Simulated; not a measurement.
# O4SbRb2Na4, a composed functional: a self-consistent calculation at fixed positions

Program: an electronic-structure code (development build), plane waves with its own PAW datasets. The cell is a crystal's, with a point defect. It was generated, and needn't be a real material.

## Input

Lengths are in Å, energies in eV and positions fractional. Keys for the starting density, mixing and convergence are left out.

```yaml
crystal:
  lattice:
    - [10.393049, -0.003194, 0.038267]
    - [-0.001799, 5.791218, 0.060786]
    - [0.015751, 0.044433, 4.220303]
  atoms:
    - { symbol: O, position: [0.654474, 0.279924, 0.496981] }
    - { symbol: O, position: [0.344322, 0.722549, 0.503156] }
    - { symbol: O, position: [0.156927, 0.215917, 0.00195] }
    - { symbol: O, position: [0.842117, 0.772841, 0.988697] }
    - { symbol: Sb, position: [0.002695, 0.001655, 0.006269] }
    - { symbol: Rb, position: [0.498805, 0.997992, 0.000953] }
    - { symbol: Rb, position: [0.998424, 0.503461, 0.507149] }
    - { symbol: Na, position: [0.731726, 0.419111, 0.997516] }
    - { symbol: Na, position: [0.271936, 0.592522, 0.988905] }
    - { symbol: Na, position: [0.22314, 0.075975, 0.509934] }
    - { symbol: Na, position: [0.776758, 0.925686, 0.506532] }
kpoints:
  mp_grid: { grid: [2, 3, 4], shift: [0.5, 0.5, 0.5] }
magnetization:
  spin_polarized: false
scf:
  occupations: { method: fermi_dirac, width: 0.0417 }
  lower_state_search: "off"
hamiltonian:
  pseudopotentials: { kind: paw }
  xc: { exchange: rpbe, correlation: none }
total_charge: 1
basis:
  ecutwfc: 420
```

## Result

- Free energy: -21033.3999 eV per cell, -1912.1273 eV per atom (its zero depends on the PAW datasets)
- Energy extrapolated to zero smearing: -21033.3548 eV per cell
- Valence electrons: 92
- k-points at the start of the run: 12
- Spin: not polarised

Electrons near each atom are the smooth valence density's integral over a sphere (radii in Å: O 0.95, Sb 1.40, Rb 1.40, Na 1.40). The spheres may overlap, only waves up to 11 Å⁻¹ are summed, and the values aren't ionic charges.

| Atom | Electrons |
|---|---|
| O 1 | 5.38 |
| O 2 | 5.39 |
| O 3 | 5.58 |
| O 4 | 5.55 |
| Sb 5 | 13.09 |
| Rb 6 | 7.42 |
| Rb 7 | 7.47 |
| Na 8 | 8.30 |
| Na 9 | 8.29 |
| Na 10 | 8.33 |
| Na 11 | 8.32 |

Long-wave Fourier components of the smooth valence density, as its integral over the cell times exp(-iG·r), in electrons:

| h k l | d, Å | Re | Im |
|---|---|---|---|
| 1 0 0 | 10.393 | 14.5 | -0.18 |
| 0 1 0 | 5.790 | 13.0 | 0.65 |
| 2 0 0 | 5.196 | -13.4 | 0.14 |
| 1 -1 0 | 5.060 | 4.17 | -0.80 |
| 1 1 0 | 5.057 | 6.39 | -1.16 |
| 0 0 1 | 4.220 | 10.7 | 1.51 |
| 1 0 1 | 3.920 | 7.24 | -0.12 |
| 1 0 -1 | 3.900 | 6.55 | -0.26 |
| 2 -1 0 | 3.869 | 33.5 | -0.41 |
| 2 1 0 | 3.866 | -12.9 | -1.26 |
| 3 0 0 | 3.464 | 8.10 | -0.61 |
| 0 1 1 | 3.445 | -2.19 | -0.08 |
| 0 1 -1 | 3.377 | -0.91 | 0.83 |
| 2 0 1 | 3.288 | 8.11 | -1.59 |

This state isn't known to be the ground state.
